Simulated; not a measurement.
# K2CdSe2F6, a composed functional: a self-consistent calculation at fixed positions

Program: an electronic-structure code (development build), plane waves with its own PAW datasets. The cell is a known structure type with other elements put in, at an estimated volume. It was generated, and needn't be a real material.

## Input

Lengths are in Å, energies in eV and positions fractional. Keys for the starting density, mixing and convergence are left out.

```yaml
crystal:
  lattice:
    - [5.845678, 0.0, 0.0]
    - [-2.922839, 5.062506, 0.0]
    - [0.0, -3.375, 6.480469]
  atoms:
    - { symbol: K, position: [0.80396, 0.60782, 0.41178] }
    - { symbol: K, position: [0.19604, 0.39218, 0.58822] }
    - { symbol: Cd, position: [0.0, 0.0, 0.0] }
    - { symbol: Se, position: [0.624, 0.2479, 0.8719] }
    - { symbol: Se, position: [0.376, 0.7521, 0.1281] }
    - { symbol: F, position: [0.74196, 0.01822, 0.76018] }
    - { symbol: F, position: [0.74196, 0.48392, 0.76018] }
    - { symbol: F, position: [0.27626, 0.01822, 0.76018] }
    - { symbol: F, position: [0.25804, 0.98178, 0.23982] }
    - { symbol: F, position: [0.72374, 0.98178, 0.23982] }
    - { symbol: F, position: [0.25804, 0.51608, 0.23982] }
kpoints:
  mp_grid: { grid: [4, 4, 3], shift: [0.0, 0.5, 0.0] }
magnetization:
  spin_polarized: false
scf:
  occupations: { method: fermi_dirac }
  lower_state_search: "off"
hamiltonian:
  pseudopotentials: { kind: paw }
  xc: { exchange: r2scan, correlation: pbesol }
basis:
  ecutwfc: 500
```

## Result

- Free energy: -27193.5701 eV per cell, -2472.1427 eV per atom (its zero depends on the PAW datasets)
- Energy extrapolated to zero smearing: -27193.4665 eV per cell
- Valence electrons: 112
- k-points at the start of the run: 24
- Spin: not polarised

Electrons near each atom are the smooth valence density's integral over a sphere (radii in Å: K 1.40, Cd 1.40, Se 1.40, F 0.96). The spheres may overlap, only waves up to 11 Å⁻¹ are summed, and the values aren't ionic charges.

| Atom | Electrons |
|---|---|
| K 1 | 7.80 |
| K 2 | 7.80 |
| Cd 3 | 18.64 |
| Se 4 | 16.66 |
| Se 5 | 16.66 |
| F 6 | 6.84 |
| F 7 | 6.84 |
| F 8 | 6.84 |
| F 9 | 6.84 |
| F 10 | 6.84 |
| F 11 | 6.84 |

Long-wave Fourier components of the smooth valence density, as its integral over the cell times exp(-iG·r), in electrons:

| h k l | d, Å | Re | Im |
|---|---|---|---|
| 0 0 1 | 6.481 | 28.0 | 0.00 |
| 1 -1 0 | 4.899 | -1.05 | 0.00 |
| 0 1 -1 | 4.899 | -1.02 | 0.00 |
| 1 0 0 | 4.899 | -1.03 | 0.00 |
| 0 1 0 | 4.490 | 18.8 | 0.00 |
| 1 0 -1 | 4.490 | 18.8 | 0.00 |
| 1 -1 1 | 4.490 | 18.8 | 0.00 |
| 1 -1 -1 | 3.506 | -18.1 | 0.00 |
| 0 1 -2 | 3.506 | -18.1 | 0.00 |
| 1 0 1 | 3.506 | -18.1 | 0.00 |
| 0 0 2 | 3.240 | -15.1 | 0.00 |
| 0 1 1 | 3.084 | 43.7 | 0.00 |
| 1 0 -2 | 3.084 | 43.6 | 0.00 |
| 1 -1 2 | 3.084 | 43.6 | 0.00 |

This state isn't known to be the ground state.
